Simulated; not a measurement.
# Y2O8Ta2, a composed functional: a self-consistent calculation at fixed positions

Program: an electronic-structure code (development build), plane waves with its own PAW datasets. The cell is disordered. It was generated, and needn't be a real material.

## Input

Lengths are in Å, energies in eV and positions fractional. Keys for the starting density, mixing and convergence are left out.

```yaml
crystal:
  lattice:
    - [4.936783, -1.016265, -0.069824]
    - [0.286833, 6.079931, -0.49844]
    - [0.343142, 0.49861, 4.963368]
  atoms:
    - { symbol: "Y", position: [0.745532, 0.303402, 0.328507] }
    - { symbol: "Y", position: [0.389274, 0.413926, 0.836563] }
    - { symbol: O, position: [0.350632, 0.634971, 0.369527] }
    - { symbol: O, position: [0.969506, 0.902863, 0.177318] }
    - { symbol: O, position: [0.045859, 0.552618, 0.58185] }
    - { symbol: O, position: [0.659324, 0.661015, 0.138814] }
    - { symbol: Ta, position: [0.69622, 0.008997, 0.84726] }
    - { symbol: Ta, position: [0.189446, 0.924739, 0.586684] }
    - { symbol: O, position: [0.913523, 0.458584, 0.883044] }
    - { symbol: O, position: [0.293777, 0.038542, 0.151466] }
    - { symbol: O, position: [0.655494, 0.718675, 0.51266] }
    - { symbol: O, position: [0.550634, 0.882624, 0.276531] }
kpoints:
  mp_grid: { grid: [4, 3, 4], shift: [0.0, 0.0, 0.0] }
magnetization:
  spin_polarized: false
scf:
  occupations: { method: fermi_dirac }
  lower_state_search: "off"
hamiltonian:
  pseudopotentials: { kind: paw }
  xc: { exchange: r2scan, correlation: pbe }
basis:
  ecutwfc: 500
```

## Result

- Free energy: -32128.2080 eV per cell, -2677.3507 eV per atom (its zero depends on the PAW datasets)
- Energy extrapolated to zero smearing: -32128.0766 eV per cell
- Valence electrons: 96
- k-points at the start of the run: 26
- Spin: not polarised

Electrons near each atom are the smooth valence density's integral over a sphere (radii in Å: Y 1.40, O 0.95, Ta 1.40). The spheres may overlap, only waves up to 11 Å⁻¹ are summed, and the values aren't ionic charges.

| Atom | Electrons |
|---|---|
| Y 1 | 8.84 |
| Y 2 | 8.80 |
| O 3 | 5.58 |
| O 4 | 5.51 |
| O 5 | 5.60 |
| O 6 | 5.59 |
| Ta 7 | 11.03 |
| Ta 8 | 10.88 |
| O 9 | 5.56 |
| O 10 | 5.56 |
| O 11 | 5.57 |
| O 12 | 5.64 |

Long-wave Fourier components of the smooth valence density, as the integral over the cell of the density times exp(-iG·r), in electrons:

| h k l | d, Å | Re | Im |
|---|---|---|---|
| 0 1 0 | 6.032 | 5.50 | 11.7 |
| 0 0 1 | 4.995 | -4.03 | -2.65 |
| 1 0 0 | 4.978 | -6.43 | 6.57 |
| 1 -1 0 | 4.168 | -3.16 | 0.43 |
| 0 1 1 | 3.900 | 8.90 | -13.7 |
| 0 1 -1 | 3.798 | -4.08 | -4.52 |
| 1 0 1 | 3.593 | 1.71 | 12.6 |
| 1 1 0 | 3.578 | 0.20 | -4.18 |
| 1 0 -1 | 3.462 | -6.05 | 1.57 |
| 1 -1 1 | 3.220 | 4.75 | -0.86 |
| 1 -1 -1 | 3.181 | 8.24 | 3.38 |
| 0 2 0 | 3.016 | 15.5 | 7.89 |
| 1 1 1 | 2.969 | -17.9 | 0.61 |
| 1 1 -1 | 2.852 | 5.53 | 9.73 |

This state isn't known to be the ground state.
